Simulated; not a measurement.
# Sr4Cu2Mo2O12, PBE +U: a self-consistent calculation at fixed positions

Program: an electronic-structure code (development build), plane waves with its own PAW datasets. The cell is a known structure type with other elements put in, at an estimated volume. It was generated, and needn't be a real material.

## Input

Lengths are in Å, energies in eV and positions fractional. Keys for the starting density, mixing and convergence are left out.

```yaml
crystal:
  lattice:
    - [0.0, 5.50275447, 0.0]
    - [5.50275447, 0.0, 0.0]
    - [5.50275447, 5.50275447, -7.86622832]
  atoms:
    - { symbol: Sr, position: [0.75, 0.25, 0.25] }
    - { symbol: Sr, position: [0.75, 0.25, 0.75] }
    - { symbol: Sr, position: [0.25, 0.75, 0.25] }
    - { symbol: Sr, position: [0.25, 0.75, 0.75] }
    - { symbol: Cu, position: [0.0, 0.0, 0.0] }
    - { symbol: Cu, position: [0.0, 0.0, 0.5] }
    - { symbol: Mo, position: [0.5, 0.5, 0.0] }
    - { symbol: Mo, position: [0.5, 0.5, 0.5] }
    - { symbol: O, position: [0.26114, 0.26114, 0.23886] }
    - { symbol: O, position: [0.26114, 0.26114, 0.73886] }
    - { symbol: O, position: [0.73886, 0.73886, 0.26114] }
    - { symbol: O, position: [0.73886, 0.73886, 0.76114] }
    - { symbol: O, position: [0.29333, 0.22558, 0.0] }
    - { symbol: O, position: [0.29333, 0.22558, 0.5] }
    - { symbol: O, position: [0.22558, 0.70667, 0.0] }
    - { symbol: O, position: [0.22558, 0.70667, 0.5] }
    - { symbol: O, position: [0.70667, 0.77442, 0.0] }
    - { symbol: O, position: [0.70667, 0.77442, 0.5] }
    - { symbol: O, position: [0.77442, 0.29333, 0.0] }
    - { symbol: O, position: [0.77442, 0.29333, 0.5] }
kpoints:
  mp_grid: { grid: [4, 4, 3], shift: [0.0, 0.0, 0.5] }
magnetization:
  spin_polarized: true
scf:
  occupations: { method: gaussian, width: 0.0473 }
hamiltonian:
  pseudopotentials: { kind: paw }
  xc: pbe
  hubbard:
    projectors: all-electron-ortho-atomic
    sites:
      - { species: Cu, l: d, u_eff: 3.3 }
      - { species: Mo, l: d, u_eff: 1.63 }
basis:
  ecutwfc: 420
```

## Result

- Free energy: -44155.5585 eV per cell, -2207.7779 eV per atom (its zero depends on the PAW datasets)
- Energy extrapolated to zero smearing: -44155.5566 eV per cell
- Valence electrons: 178
- k-points at the start of the run: 26
- Spin: collinear
- Total spin moment of the cell: about 2.0 μB

Electrons near each atom are the smooth valence density's integral over a sphere (radii in Å: Sr 1.40, Cu 1.40, Mo 1.40, O 0.95). The spheres may overlap, only waves up to 11 Å⁻¹ are summed, and the values aren't ionic charges. The spin moments are the program's own, from other spheres that don't overlap.

| Atom | Electrons | Spin moment, μB |
|---|---|---|
| Sr 1 | 8.07 | 0.00 |
| Sr 2 | 8.07 | 0.00 |
| Sr 3 | 8.07 | 0.00 |
| Sr 4 | 8.07 | 0.00 |
| Cu 5 | 18.97 | 0.65 |
| Cu 6 | 18.97 | 0.65 |
| Mo 7 | 14.15 | 0.00 |
| Mo 8 | 14.15 | 0.00 |
| O 9 | 5.76 | 0.02 |
| O 10 | 5.76 | 0.02 |
| O 11 | 5.76 | 0.02 |
| O 12 | 5.76 | 0.02 |
| O 13 | 5.76 | 0.07 |
| O 14 | 5.76 | 0.07 |
| O 15 | 5.76 | 0.07 |
| O 16 | 5.76 | 0.07 |
| O 17 | 5.76 | 0.07 |
| O 18 | 5.76 | 0.07 |
| O 19 | 5.76 | 0.07 |
| O 20 | 5.76 | 0.07 |

Long-wave Fourier components of the smooth valence density, as its integral over the cell times exp(-iG·r), in electrons:

| h k l | d, Å | Re | Im |
|---|---|---|---|
| 0 1 0 | 4.509 | 8.71 | 0.00 |
| 1 0 0 | 4.509 | 8.71 | 0.00 |
| 0 1 2 | 4.509 | 8.71 | 0.00 |
| 1 0 2 | 4.509 | 8.71 | 0.00 |
| 0 0 2 | 3.933 | 47.0 | 0.00 |
| 1 1 2 | 3.891 | 45.1 | 0.00 |
| 1 -1 0 | 3.891 | 45.1 | 0.00 |
| 1 1 0 | 2.766 | 39.9 | 0.00 |
| 1 -1 2 | 2.766 | 39.9 | 0.00 |
| 1 -1 -2 | 2.766 | 39.9 | 0.00 |
| 1 1 4 | 2.766 | 39.9 | 0.00 |
| 0 2 2 | 2.751 | 44.4 | 0.00 |
| 2 0 2 | 2.751 | 44.4 | 0.00 |
| 0 1 4 | 2.367 | 15.6 | 0.00 |

This state isn't known to be the ground state.
